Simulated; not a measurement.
# SSn, r2SCAN: a self-consistent calculation at fixed positions

Program: an electronic-structure code (development build), plane waves with its own PAW datasets. The cell is a known structure type with other elements put in, then strained and with its atoms displaced. It was generated, and needn't be a real material.

## Input

Lengths are in Å, energies in eV and positions fractional. Keys for the starting density, mixing and convergence are left out.

```yaml
crystal:
  lattice:
    - [-0.017516, 2.987839, 3.029567]
    - [2.842862, 0.004161, 3.007891]
    - [2.784851, 2.908151, 0.062172]
  atoms:
    - { symbol: S, position: [0.487681, 0.433592, 0.485702] }
    - { symbol: Sn, position: [0.906274, 0.039673, 0.054777] }
kpoints:
  mp_grid: { grid: [5, 5, 6], shift: [0.0, 0.5, 0.0] }
magnetization:
  spin_polarized: false
scf:
  occupations: { method: fermi_dirac }
  lower_state_search: "off"
hamiltonian:
  pseudopotentials: { kind: paw }
  xc: r2scan
basis:
  ecutwfc: 500
```

## Result

- Free energy: -6944.9442 eV per cell, -3472.4721 eV per atom (its zero depends on the PAW datasets)
- Energy extrapolated to zero smearing: -6944.9440 eV per cell
- Valence electrons: 20
- k-points at the start of the run: 76
- Spin: not polarised

Electrons near each atom are the smooth valence density's integral over a sphere (radii in Å: S 1.32, Sn 1.40). The spheres may overlap, only waves up to 11 Å⁻¹ are summed, and the values aren't ionic charges.

| Atom | Electrons |
|---|---|
| S 1 | 5.37 |
| Sn 2 | 12.17 |

Long-wave Fourier components of the smooth valence density, as the integral over the cell of the density times exp(-iG·r), in electrons:

| h k l | d, Å | Re | Im |
|---|---|---|---|
| 1 0 0 | 3.412 | 4.28 | 4.70 |
| 1 1 1 | 3.383 | 6.27 | -1.74 |
| 0 1 0 | 3.382 | 5.75 | -3.43 |
| 0 0 1 | 3.291 | 5.20 | -3.19 |
| 1 1 0 | 2.986 | 9.98 | 3.97 |
| 1 0 1 | 2.944 | 10.3 | 2.36 |
| 0 1 1 | 2.822 | 8.46 | -2.94 |
| 2 1 1 | 2.127 | 5.60 | 3.79 |
| 0 1 -1 | 2.067 | 6.36 | 0.82 |
| 1 2 1 | 2.066 | 5.73 | -0.58 |
| 1 -1 0 | 2.065 | 4.49 | 3.70 |
| 1 0 -1 | 2.036 | 4.04 | 4.25 |
| 1 1 2 | 2.011 | 5.54 | -1.27 |
| 2 2 1 | 1.806 | 4.16 | 1.12 |

This state isn't known to be the ground state.
